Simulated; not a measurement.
# F8K2Au, r2SCAN: a self-consistent calculation at fixed positions

Program: an electronic-structure code (development build), plane waves with its own PAW datasets. The cell is a crystal's, with a point defect. It was generated, and needn't be a real material.

## Input

Lengths are in Å, energies in eV and positions fractional. Keys for the starting density, mixing and convergence are left out.

```yaml
crystal:
  lattice:
    - [0.024869, 6.034046, 0.108663]
    - [6.039652, 0.024869, -0.057033]
    - [3.086437, 2.926237, -5.85156]
  atoms:
    - { symbol: F, position: [0.768525, 0.293363, 0.754053] }
    - { symbol: F, position: [0.304737, 0.4359, 0.738502] }
    - { symbol: F, position: [0.468257, 0.972527, 0.764408] }
    - { symbol: F, position: [0.951362, 0.781084, 0.770621] }
    - { symbol: F, position: [0.714222, 0.542484, 0.262067] }
    - { symbol: F, position: [0.226315, 0.744121, 0.223738] }
    - { symbol: F, position: [0.083602, 0.199573, 0.220037] }
    - { symbol: F, position: [0.509132, 0.04317, 0.245242] }
    - { symbol: K, position: [0.245262, 0.258221, 0.491927] }
    - { symbol: K, position: [0.774903, 0.750065, 0.521996] }
    - { symbol: Au, position: [0.978566, 0.50554, 0.015396] }
kpoints:
  mp_grid: { grid: [4, 4, 3], shift: [0.5, 0.0, 0.5] }
magnetization:
  spin_polarized: false
scf:
  occupations: { method: fermi_dirac }
hamiltonian:
  pseudopotentials: { kind: paw }
  xc: r2scan
total_charge: 2
basis:
  ecutwfc: 500
```

## Result

- Free energy: -22711.8319 eV per cell, -2064.7120 eV per atom (its zero depends on the PAW datasets)
- Energy extrapolated to zero smearing: -22711.3509 eV per cell
- Valence electrons: 91
- k-points at the start of the run: 24
- Spin: not polarised

Electrons near each atom are the smooth valence density's integral over a sphere (radii in Å: F 0.96, K 1.40, Au 1.40). The spheres may overlap, only waves up to 11 Å⁻¹ are summed, and the values aren't ionic charges.

| Atom | Electrons |
|---|---|
| F 1 | 6.31 |
| F 2 | 6.41 |
| F 3 | 6.29 |
| F 4 | 6.60 |
| F 5 | 6.53 |
| F 6 | 6.30 |
| F 7 | 6.50 |
| F 8 | 6.29 |
| K 9 | 7.81 |
| K 10 | 7.81 |
| Au 11 | 17.51 |

Long-wave Fourier components of the smooth valence density, as its integral over the cell times exp(-iG·r), in electrons:

| h k l | d, Å | Re | Im |
|---|---|---|---|
| 0 0 1 | 5.874 | 4.51 | -0.78 |
| 1 0 0 | 5.445 | 13.9 | 0.05 |
| 0 1 1 | 5.412 | -12.6 | 0.94 |
| 0 1 0 | 5.330 | -14.2 | -0.49 |
| 1 0 1 | 5.289 | 10.6 | -0.69 |
| 1 1 1 | 4.286 | -18.0 | -1.73 |
| 1 -1 0 | 4.249 | -10.7 | -8.15 |
| 1 -1 -1 | 3.507 | -23.6 | -3.04 |
| 1 1 0 | 3.482 | -26.2 | -1.51 |
| 1 1 2 | 3.443 | -22.0 | 2.29 |
| 1 -1 1 | 3.381 | -25.6 | -0.51 |
| 1 0 -1 | 3.339 | 16.6 | 1.82 |
| 0 1 2 | 3.314 | -13.5 | 3.81 |
| 0 1 -1 | 3.258 | -10.3 | 1.39 |

This state isn't known to be the ground state.
